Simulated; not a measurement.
# Cu2Pd2Si2, a composed functional: a self-consistent calculation at fixed positions

Program: an electronic-structure code (development build), plane waves with its own PAW datasets. The cell is a known structure type with other elements put in, at an estimated volume. It was generated, and needn't be a real material.

## Input

Lengths are in Å, energies in eV and positions fractional. Keys for the starting density, mixing and convergence are left out.

```yaml
crystal:
  lattice:
    - [3.769803, 0.0, 0.0]
    - [-1.884902, 3.264748, 0.0]
    - [0.0, 0.0, 6.770556]
  atoms:
    - { symbol: Cu, position: [0.3333, 0.6667, 0.25] }
    - { symbol: Cu, position: [0.6666, 0.3333, 0.75] }
    - { symbol: Pd, position: [0.0, 0.0, 0.0] }
    - { symbol: Pd, position: [0.0, 0.0, 0.5] }
    - { symbol: Si, position: [0.3333, 0.6667, 0.75] }
    - { symbol: Si, position: [0.6666, 0.3333, 0.25] }
kpoints:
  mp_grid: { grid: [6, 6, 3], shift: [0.0, 0.0, 0.5] }
magnetization:
  spin_polarized: false
scf:
  occupations: { method: fermi_dirac, width: 0.0677 }
  lower_state_search: "off"
hamiltonian:
  pseudopotentials: { kind: paw }
  xc:
    exchange: { pbe: { weight: 1.0, kappa: 0.557, mu: 0.1966 } }
    correlation: pbe
basis:
  ecutwfc: 420
```

## Result

- Free energy: -28385.0300 eV per cell, -4730.8383 eV per atom (its zero depends on the PAW datasets)
- Energy extrapolated to zero smearing: -28385.0079 eV per cell
- Valence electrons: 82
- k-points at the start of the run: 26
- Spin: not polarised

Electrons near each atom are the smooth valence density's integral over a sphere (radii in Å: Cu 1.40, Pd 1.40, Si 1.40). The spheres may overlap, only waves up to 11 Å⁻¹ are summed, and the values aren't ionic charges.

| Atom | Electrons |
|---|---|
| Cu 1 | 19.18 |
| Cu 2 | 19.18 |
| Pd 3 | 17.27 |
| Pd 4 | 17.27 |
| Si 5 | 3.77 |
| Si 6 | 3.77 |

Long-wave Fourier components of the smooth valence density, as its integral over the cell times exp(-iG·r), in electrons:

| h k l | d, Å | Re | Im |
|---|---|---|---|
| 0 0 2 | 3.385 | -8.05 | 0.00 |
| 0 1 0 | 3.265 | 8.38 | 0.00 |
| 1 -1 0 | 3.265 | 8.37 | -0.01 |
| 1 0 0 | 3.265 | 8.37 | -0.01 |
| 0 1 1 | 2.941 | 23.3 | 0.00 |
| 0 1 -1 | 2.941 | -23.3 | 0.00 |
| 1 0 1 | 2.941 | -23.2 | -0.01 |
| 1 0 -1 | 2.941 | 23.2 | 0.01 |
| 1 -1 1 | 2.941 | 23.2 | 0.01 |
| 1 -1 -1 | 2.941 | -23.2 | -0.01 |
| 0 1 2 | 2.350 | 31.4 | 0.00 |
| 0 1 -2 | 2.350 | 31.4 | 0.00 |
| 1 0 2 | 2.350 | 31.4 | 0.00 |
| 1 0 -2 | 2.350 | 31.4 | 0.00 |

This state isn't known to be the ground state.
